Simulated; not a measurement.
# I2Hg, PBE: a self-consistent calculation at fixed positions

Program: an electronic-structure code (development build), plane waves with its own PAW datasets. The cell is a known structure type with other elements put in, at an estimated volume. It was generated, and needn't be a real material.

## Input

Lengths are in Å, energies in eV and positions fractional. Keys for the starting density, mixing and convergence are left out.

```yaml
crystal:
  lattice:
    - [0.0, 4.346032, 0.0]
    - [4.346032, 0.0, 0.0]
    - [2.173016, 2.173016, -7.859075]
  atoms:
    - { symbol: I, position: [0.37, 0.37, 0.26] }
    - { symbol: I, position: [0.63, 0.63, 0.74] }
    - { symbol: Hg, position: [0.0, 0.0, 0.0] }
kpoints:
  mp_grid: { grid: [4, 4, 3], shift: [0.0, 0.0, 0.5] }
magnetization:
  spin_polarized: false
scf:
  occupations: { method: methfessel_paxton, width: 0.0335 }
  lower_state_search: "off"
hamiltonian:
  pseudopotentials: { kind: paw }
  xc: pbe
basis:
  ecutwfc: 420
```

## Result

- Free energy: -28838.3000 eV per cell, -9612.7667 eV per atom (its zero depends on the PAW datasets)
- Energy extrapolated to zero smearing: -28838.2993 eV per cell
- Valence electrons: 54
- k-points at the start of the run: 17
- Spin: not polarised

Electrons near each atom are the smooth valence density's integral over a sphere (radii in Å: I 1.40, Hg 1.40). The spheres may overlap, only waves up to 11 Å⁻¹ are summed, and the values aren't ionic charges.

| Atom | Electrons |
|---|---|
| I 1 | 14.92 |
| I 2 | 14.92 |
| Hg 3 | 18.28 |

Long-wave Fourier components of the smooth valence density, as its integral over the cell times exp(-iG·r), in electrons:

| h k l | d, Å | Re | Im |
|---|---|---|---|
| 0 0 1 | 7.859 | 16.5 | 0.00 |
| 0 1 0 | 4.189 | -2.00 | 0.00 |
| 0 1 1 | 4.189 | -2.00 | 0.00 |
| 1 0 0 | 4.189 | -2.00 | 0.00 |
| 1 0 1 | 4.189 | -2.00 | 0.00 |
| 0 0 2 | 3.929 | -9.32 | 0.00 |
| 0 1 2 | 3.345 | 30.4 | 0.00 |
| 0 1 -1 | 3.345 | 30.4 | 0.00 |
| 1 0 2 | 3.345 | 30.4 | 0.00 |
| 1 0 -1 | 3.345 | 30.4 | 0.00 |
| 1 1 1 | 3.073 | 33.3 | 0.00 |
| 1 -1 0 | 3.073 | 33.3 | 0.00 |
| 1 1 0 | 2.862 | 10.8 | 0.00 |
| 1 1 2 | 2.862 | 10.8 | 0.00 |

This state isn't known to be the ground state.
